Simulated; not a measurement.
# Ba2NH, PBE: a self-consistent calculation at fixed positions

Program: an electronic-structure code (development build), plane waves with its own PAW datasets. The cell is a crystal's, with a point defect. It was generated, and needn't be a real material.

## Input

Lengths are in Å, energies in eV and positions fractional. Keys for the starting density, mixing and convergence are left out.

```yaml
crystal:
  lattice:
    - [4.158777, 0.012474, -0.03128]
    - [-2.068586, 3.546093, -0.003873]
    - [-0.060276, -2.406447, 6.899606]
  atoms:
    - { symbol: Ba, position: [0.527124, 0.028067, 0.517087] }
    - { symbol: "N", position: [0.176552, 0.435309, 0.71547] }
    - { symbol: Ba, position: [0.77002, 0.547658, 0.295212] }
    - { symbol: H, position: [0.971691, 0.000918, 0.017127] }
kpoints:
  mp_grid: { grid: [5, 5, 3], shift: [0.0, 0.5, 0.5] }
magnetization:
  spin_polarized: false
scf:
  occupations: { method: fermi_dirac }
  lower_state_search: "off"
hamiltonian:
  pseudopotentials: { kind: paw }
  xc: pbe
basis:
  ecutwfc: 420
```

## Result

- Free energy: -12293.1188 eV per cell, -3073.2797 eV per atom (its zero depends on the PAW datasets)
- Energy extrapolated to zero smearing: -12293.0719 eV per cell
- Valence electrons: 26
- k-points at the start of the run: 38
- Spin: not polarised

Electrons near each atom are the smooth valence density's integral over a sphere (radii in Å: Ba 1.40, N 1.02, H 0.66). The spheres may overlap, only waves up to 11 Å⁻¹ are summed, and the values aren't ionic charges.

| Atom | Electrons |
|---|---|
| Ba 1 | 7.73 |
| N 2 | 4.37 |
| Ba 3 | 7.63 |
| H 4 | 0.52 |

Long-wave Fourier components of the smooth valence density, as its integral over the cell times exp(-iG·r), in electrons:

| h k l | d, Å | Re | Im |
|---|---|---|---|
| 0 0 1 | 6.886 | -10.1 | -2.05 |
| 1 0 0 | 3.534 | -1.19 | 1.82 |
| 1 -1 0 | 3.531 | -2.99 | -0.32 |
| 0 1 -1 | 3.507 | -4.29 | -0.16 |
| 0 0 2 | 3.443 | -1.90 | -0.19 |
| 1 0 -1 | 3.418 | -2.79 | -1.60 |
| 1 -1 1 | 3.374 | -2.68 | -0.91 |
| 0 1 0 | 3.348 | -2.38 | -0.98 |
| 1 -1 -1 | 2.952 | 10.2 | 1.51 |
| 0 1 -2 | 2.942 | 10.5 | 1.07 |
| 1 0 1 | 2.927 | 9.32 | -0.06 |
| 1 0 -2 | 2.739 | -1.09 | 0.76 |
| 1 -1 2 | 2.695 | 0.46 | 0.31 |
| 0 1 1 | 2.679 | 1.27 | 0.41 |

This state isn't known to be the ground state.
